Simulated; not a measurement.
# Fe2O4H2, a composed functional +U: a self-consistent calculation at fixed positions

Program: an electronic-structure code (development build), plane waves with its own PAW datasets. The cell matches entry 1011088 of the Crystallography Open Database, at 0.961 times its volume per atom.

## Input

Lengths are in Å, energies in eV and positions fractional. Keys for the starting density, mixing and convergence are left out.

```yaml
crystal:
  lattice:
    - [-3.8184991, 0.0, 0.0]
    - [0.0, -6.11749211, 1.50963918]
    - [0.0, 6.11749211, 1.50963918]
  atoms:
    - { symbol: Fe, position: [0.75, 0.19, 0.81] }
    - { symbol: Fe, position: [0.25, 0.81, 0.19] }
    - { symbol: O, position: [0.75, 0.81, 0.19] }
    - { symbol: O, position: [0.25, 0.19, 0.81] }
    - { symbol: O, position: [0.75, 0.577, 0.423] }
    - { symbol: O, position: [0.25, 0.423, 0.577] }
    - { symbol: H, position: [0.0, 0.0, 0.0] }
    - { symbol: H, position: [0.5, 0.0, 0.0] }
kpoints:
  mp_grid: { grid: [5, 6, 6], shift: [0.5, 0.0, 0.0] }
magnetization:
  spin_polarized: false
scf:
  occupations: { method: fermi_dirac }
  lower_state_search: "off"
hamiltonian:
  pseudopotentials: { kind: paw }
  xc:
    exchange: { pbe: { weight: 1.0, kappa: 0.993, mu: 0.2369 } }
    correlation: pbe
  hubbard:
    projectors: all-electron-ortho-atomic
    sites: [{ species: Fe, l: d, u: 2.58, j: 0.62 }]
basis:
  ecutwfc: 420
```

## Result

- Free energy: -11274.1524 eV per cell, -1409.2690 eV per atom (its zero depends on the PAW datasets)
- Energy extrapolated to zero smearing: -11274.0055 eV per cell
- Valence electrons: 58
- k-points at the start of the run: 39
- Spin: not polarised

Electrons near each atom are the smooth valence density's integral over a sphere (radii in Å: Fe 1.40, O 0.95, H 0.66). The spheres may overlap, only waves up to 11 Å⁻¹ are summed, and the values aren't ionic charges.

| Atom | Electrons |
|---|---|
| Fe 1 | 16.21 |
| Fe 2 | 16.21 |
| O 3 | 5.65 |
| O 4 | 5.65 |
| O 5 | 5.43 |
| O 6 | 5.43 |
| H 7 | 0.34 |
| H 8 | 0.34 |

Eigenvalues of the Hubbard occupation matrices (for one spin):

- Fe 1 3d: 0.31 0.31 0.81 0.83 0.94
- Fe 2 3d: 0.31 0.31 0.81 0.83 0.94

Long-wave Fourier components of the smooth valence density, as its integral over the cell times exp(-iG·r), in electrons:

| h k l | d, Å | Re | Im |
|---|---|---|---|
| 0 1 -1 | 6.117 | -21.2 | 0.00 |
| 1 1 -1 | 3.239 | 17.3 | 0.00 |
| 1 -1 1 | 3.239 | -17.3 | 0.00 |
| 0 2 -2 | 3.059 | -0.21 | 0.00 |
| 0 0 1 | 2.931 | 4.57 | 0.00 |
| 0 1 0 | 2.931 | 4.57 | 0.00 |
| 0 1 -2 | 2.427 | -24.8 | 0.00 |
| 0 2 -1 | 2.427 | -24.8 | 0.00 |
| 1 2 -2 | 2.387 | -5.42 | 0.00 |
| 1 -2 2 | 2.387 | 5.42 | 0.00 |
| 1 0 1 | 2.325 | -7.89 | 0.00 |
| 1 0 -1 | 2.325 | 7.89 | 0.00 |
| 1 1 0 | 2.325 | 7.89 | 0.00 |
| 1 -1 0 | 2.325 | -7.89 | 0.00 |

This state isn't known to be the ground state.
